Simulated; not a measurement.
# Rh6Ni4, a composed functional: a self-consistent calculation at fixed positions

Program: an electronic-structure code (development build), plane waves with its own PAW datasets. The cell is a slab in vacuum. It was generated, and needn't be a real material.

## Input

Lengths are in Å, energies in eV and positions fractional. Keys for the starting density, mixing and convergence are left out.

```yaml
crystal:
  lattice:
    - [4.543533, 0.0, 0.0]
    - [-0.127695, 3.737162, 0.0]
    - [0.0, 0.0, 15.957614]
  atoms:
    - { symbol: Rh, position: [0.99387, 0.103835, 0.036254] }
    - { symbol: Rh, position: [0.015966, 0.557026, 0.248433] }
    - { symbol: Rh, position: [0.641863, 0.560121, 0.11102] }
    - { symbol: Rh, position: [0.609139, 0.036705, 0.313237] }
    - { symbol: Rh, position: [0.342961, 0.072797, 0.169833] }
    - { symbol: Rh, position: [0.328721, 0.533812, 0.38799] }
    - { symbol: Ni, position: [0.118942, 0.589591, 0.104607] }
    - { symbol: Ni, position: [0.112396, 0.060747, 0.321476] }
    - { symbol: Ni, position: [0.876722, 0.117469, 0.16586] }
    - { symbol: Ni, position: [0.858875, 0.570793, 0.376647] }
kpoints:
  mp_grid: { grid: [4, 5, 1], shift: [0.5, 0.0, 0.0] }
magnetization:
  spin_polarized: false
scf:
  occupations: { method: cold, width: 0.0873 }
  lower_state_search: "off"
hamiltonian:
  pseudopotentials: { kind: paw }
  xc: { exchange: { b88: 0.26, slater: 0.74 }, correlation: vwn5 }
basis:
  ecutwfc: 420
```

## Result

- Free energy: -61164.6675 eV per cell, -6116.4667 eV per atom (its zero depends on the PAW datasets)
- Energy extrapolated to zero smearing: -61164.6700 eV per cell
- Valence electrons: 174
- k-points at the start of the run: 10
- Spin: not polarised

Electrons near each atom are the smooth valence density's integral over a sphere (radii in Å: Rh 1.40, Ni 1.38). The spheres may overlap, only waves up to 11 Å⁻¹ are summed, and the values aren't ionic charges.

| Atom | Electrons |
|---|---|
| Rh 1 | 16.55 |
| Rh 2 | 17.06 |
| Rh 3 | 16.79 |
| Rh 4 | 16.65 |
| Rh 5 | 16.92 |
| Rh 6 | 16.60 |
| Ni 7 | 19.11 |
| Ni 8 | 18.94 |
| Ni 9 | 19.44 |
| Ni 10 | 18.55 |

Long-wave Fourier components of the smooth valence density, as its integral over the cell times exp(-iG·r), in electrons:

| h k l | d, Å | Re | Im |
|---|---|---|---|
| 0 0 1 | 15.958 | 20.7 | -127 |
| 0 0 2 | 7.979 | -30.3 | -10.3 |
| 0 0 3 | 5.319 | 14.5 | -37.0 |
| 1 0 0 | 4.541 | 38.7 | -2.69 |
| 1 0 1 | 4.367 | 12.6 | -23.3 |
| 1 0 -1 | 4.367 | 16.3 | 26.7 |
| 0 0 4 | 3.989 | -49.0 | -20.1 |
| 1 0 2 | 3.946 | -0.87 | -6.51 |
| 1 0 -2 | 3.946 | -4.00 | 6.98 |
| 0 1 0 | 3.737 | -3.41 | -5.54 |
| 0 1 1 | 3.639 | 5.09 | -9.23 |
| 0 1 -1 | 3.639 | 13.9 | -7.01 |
| 1 0 3 | 3.454 | 9.75 | -3.05 |
| 1 0 -3 | 3.454 | 10.4 | 1.94 |

This state isn't known to be the ground state.
